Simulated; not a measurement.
# P3Pr4, PBE: a self-consistent calculation at fixed positions

Program: an electronic-structure code (development build), plane waves with its own PAW datasets. The cell is a crystal's, with a point defect. It was generated, and needn't be a real material.

## Input

Lengths are in Å, energies in eV and positions fractional. Keys for the starting density, mixing and convergence are left out.

```yaml
crystal:
  lattice:
    - [-3.035391, 2.859465, 5.666411]
    - [2.91628, -2.792952, 5.573599]
    - [3.152001, 3.002374, -0.013149]
  atoms:
    - { symbol: P, position: [0.011797, 0.970823, 0.979495] }
    - { symbol: P, position: [0.510914, 0.002375, 0.569045] }
    - { symbol: P, position: [0.462721, 0.502642, 0.00649] }
    - { symbol: Pr, position: [0.248241, 0.240565, 0.015977] }
    - { symbol: Pr, position: [0.254736, 0.73605, 0.500119] }
    - { symbol: Pr, position: [0.76389, 0.241254, 0.514822] }
    - { symbol: Pr, position: [0.732943, 0.746254, 0.00851] }
kpoints:
  mp_grid: { grid: [3, 3, 4], shift: [0.5, 0.0, 0.5] }
magnetization:
  spin_polarized: false
scf:
  occupations: { method: fermi_dirac }
  lower_state_search: "off"
hamiltonian:
  pseudopotentials: { kind: paw }
  xc: pbe
basis:
  ecutwfc: 420
```

## Result

- Free energy: -30011.1693 eV per cell, -4287.3099 eV per atom (its zero depends on the PAW datasets)
- Energy extrapolated to zero smearing: -30010.2397 eV per cell
- Valence electrons: 67
- k-points at the start of the run: 18
- Spin: not polarised

Electrons near each atom are the smooth valence density's integral over a sphere (radii in Å: P 1.39, Pr 1.40). The spheres may overlap, only waves up to 11 Å⁻¹ are summed, and the values aren't ionic charges.

| Atom | Electrons |
|---|---|
| P 1 | 4.56 |
| P 2 | 4.59 |
| P 3 | 4.61 |
| Pr 4 | 10.42 |
| Pr 5 | 10.41 |
| Pr 6 | 10.37 |
| Pr 7 | 10.42 |

Long-wave Fourier components of the smooth valence density, as its integral over the cell times exp(-iG·r), in electrons:

| h k l | d, Å | Re | Im |
|---|---|---|---|
| 1 0 0 | 6.695 | -4.54 | -1.11 |
| 0 1 0 | 6.551 | 4.17 | 0.77 |
| 1 1 0 | 5.619 | 3.91 | -0.13 |
| 0 0 1 | 4.348 | 3.51 | 1.22 |
| 1 -1 0 | 4.098 | 2.92 | 2.51 |
| 1 0 -1 | 3.722 | 2.46 | -0.38 |
| 0 1 1 | 3.685 | -1.69 | 2.18 |
| 1 0 1 | 3.575 | 0.17 | -1.47 |
| 0 1 -1 | 3.563 | -2.10 | -0.99 |
| 1 1 -1 | 3.448 | -19.4 | -1.73 |
| 2 1 0 | 3.437 | 4.52 | -1.25 |
| 1 1 1 | 3.429 | -19.6 | -0.08 |
| 1 2 0 | 3.378 | -2.89 | 0.40 |
| 2 0 0 | 3.348 | -18.9 | 0.40 |

This state isn't known to be the ground state.
